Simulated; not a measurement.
# O4Rh2, PBE with spin-orbit coupling: a self-consistent calculation at fixed positions

Program: an electronic-structure code (development build), plane waves with its own PAW datasets. The cell is strained, with displaced atoms. It was generated, and needn't be a real material.

## Input

Lengths are in Å, energies in eV and positions fractional. Keys for the starting density, mixing and convergence are left out.

```yaml
crystal:
  lattice:
    - [4.504304, 0.074482, 0.0744]
    - [0.074482, 4.626843, -0.028891]
    - [0.051213, -0.019887, 3.203411]
  atoms:
    - { symbol: O, position: [0.333298, 0.306963, 0.915555] }
    - { symbol: O, position: [0.218551, 0.8096, 0.569785] }
    - { symbol: O, position: [0.706523, 0.697791, 0.986695] }
    - { symbol: O, position: [0.788003, 0.184529, 0.475522] }
    - { symbol: Rh, position: [0.012668, 0.001595, 0.989286], spin: 1, spin_axis: [0.01598, -0.00621, 0.99985] }
    - { symbol: Rh, position: [0.504157, 0.458671, 0.470255], spin: 1, spin_axis: [0.01598, -0.00621, 0.99985] }
kpoints:
  mp_grid: { grid: [4, 4, 6], shift: [0.5, 0.0, 0.5] }
magnetization:
  noncollinear: true
  spin_orbit: true
scf:
  occupations: { method: fermi_dirac, width: 0.0256 }
hamiltonian:
  pseudopotentials: { kind: paw_fr }
  xc: pbe
basis:
  ecutwfc: 420
```

## Result

- Free energy: -15071.9437 eV per cell, -2511.9906 eV per atom (its zero depends on the PAW datasets)
- Energy extrapolated to zero smearing: -15071.9392 eV per cell
- Valence electrons: 58
- k-points at the start of the run: 96
- Spin: spinor wavefunctions, with every site's spin moment under 0.01 μB

Electrons near each atom are the smooth valence density's integral over a sphere (radii in Å: O 0.95, Rh 1.40). The spheres may overlap, only waves up to 11 Å⁻¹ are summed, and the values aren't ionic charges.

| Atom | Electrons |
|---|---|
| O 1 | 5.75 |
| O 2 | 5.67 |
| O 3 | 5.56 |
| O 4 | 5.75 |
| Rh 5 | 16.70 |
| Rh 6 | 17.16 |

Long-wave Fourier components of the smooth valence density, as its integral over the cell times exp(-iG·r), in electrons:

| h k l | d, Å | Re | Im |
|---|---|---|---|
| 0 1 0 | 4.625 | 0.97 | -3.41 |
| 1 0 0 | 4.501 | -1.78 | -0.23 |
| 1 1 0 | 3.280 | 24.3 | 2.48 |
| 0 0 1 | 3.202 | 0.06 | 2.63 |
| 1 -1 0 | 3.174 | 23.0 | -4.56 |
| 1 0 1 | 2.650 | 17.9 | 1.03 |
| 0 1 -1 | 2.649 | 13.9 | 1.20 |
| 0 1 1 | 2.616 | 11.7 | 4.88 |
| 1 0 -1 | 2.570 | 9.98 | -1.83 |
| 0 2 0 | 2.312 | 4.73 | 3.88 |
| 1 1 1 | 2.308 | -11.6 | -3.61 |
| 1 -1 1 | 2.291 | 13.3 | 0.97 |
| 1 1 -1 | 2.275 | -10.5 | -0.85 |
| 2 0 0 | 2.250 | 4.77 | -0.21 |

This state isn't known to be the ground state.
